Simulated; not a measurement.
# Ag2AsKO4, r2SCAN: a self-consistent calculation at fixed positions

Program: an electronic-structure code (development build), plane waves with its own PAW datasets. The cell is strained, with displaced atoms. It was generated, and needn't be a real material.

## Input

Lengths are in Å, energies in eV and positions fractional. Keys for the starting density, mixing and convergence are left out.

```yaml
crystal:
  lattice:
    - [-3.007598, 2.87533, 3.583305]
    - [2.728846, -2.831101, 3.314064]
    - [3.120723, 2.944225, -3.546435]
  atoms:
    - { symbol: Ag, position: [0.290791, 0.78372, 0.540497] }
    - { symbol: Ag, position: [0.731291, 0.261217, 0.506043] }
    - { symbol: As, position: [0.026279, 0.032653, 0.017094] }
    - { symbol: K, position: [0.540694, 0.51214, 0.038006] }
    - { symbol: O, position: [0.043369, 0.696877, 0.977987] }
    - { symbol: O, position: [0.340124, 0.298212, 0.322688] }
    - { symbol: O, position: [0.69757, 0.041272, 0.049707] }
    - { symbol: O, position: [0.953475, 0.967037, 0.617388] }
kpoints:
  mp_grid: { grid: [4, 4, 4], shift: [0.0, 0.5, 0.0] }
magnetization:
  spin_polarized: false
scf:
  occupations: { method: cold, width: 0.0172 }
  lower_state_search: "off"
hamiltonian:
  pseudopotentials: { kind: paw }
  xc: r2scan
basis:
  ecutwfc: 500
```

## Result

- Free energy: -23886.0633 eV per cell, -2985.7579 eV per atom (its zero depends on the PAW datasets)
- Energy extrapolated to zero smearing: -23886.0633 eV per cell
- Valence electrons: 86
- k-points at the start of the run: 32
- Spin: not polarised

Electrons near each atom are the smooth valence density's integral over a sphere (radii in Å: Ag 1.40, As 1.40, K 1.40, O 0.95). The spheres may overlap, only waves up to 11 Å⁻¹ are summed, and the values aren't ionic charges.

| Atom | Electrons |
|---|---|
| Ag 1 | 17.92 |
| Ag 2 | 18.25 |
| As 3 | 16.24 |
| K 4 | 7.89 |
| O 5 | 5.79 |
| O 6 | 5.96 |
| O 7 | 5.63 |
| O 8 | 5.61 |

Long-wave Fourier components of the smooth valence density, as its integral over the cell times exp(-iG·r), in electrons:

| h k l | d, Å | Re | Im |
|---|---|---|---|
| 1 0 -1 | 4.636 | 12.0 | -3.47 |
| 1 0 0 | 4.475 | 5.23 | 0.83 |
| 0 1 -1 | 4.409 | 12.8 | -0.21 |
| 0 1 0 | 4.282 | 14.1 | -2.44 |
| 0 0 1 | 4.202 | -8.10 | -0.40 |
| 1 -1 0 | 4.039 | -7.74 | -3.67 |
| 1 1 -1 | 3.440 | -16.3 | -1.16 |
| 1 -1 -1 | 2.916 | 28.4 | 7.65 |
| 1 -1 1 | 2.908 | 28.7 | -4.82 |
| 1 1 -2 | 2.725 | 37.9 | 12.6 |
| 2 0 -1 | 2.709 | 33.2 | -16.5 |
| 1 1 0 | 2.603 | 34.2 | 3.89 |
| 0 2 -1 | 2.537 | 32.6 | -15.6 |
| 1 0 -2 | 2.529 | 3.30 | 7.51 |

This state isn't known to be the ground state.
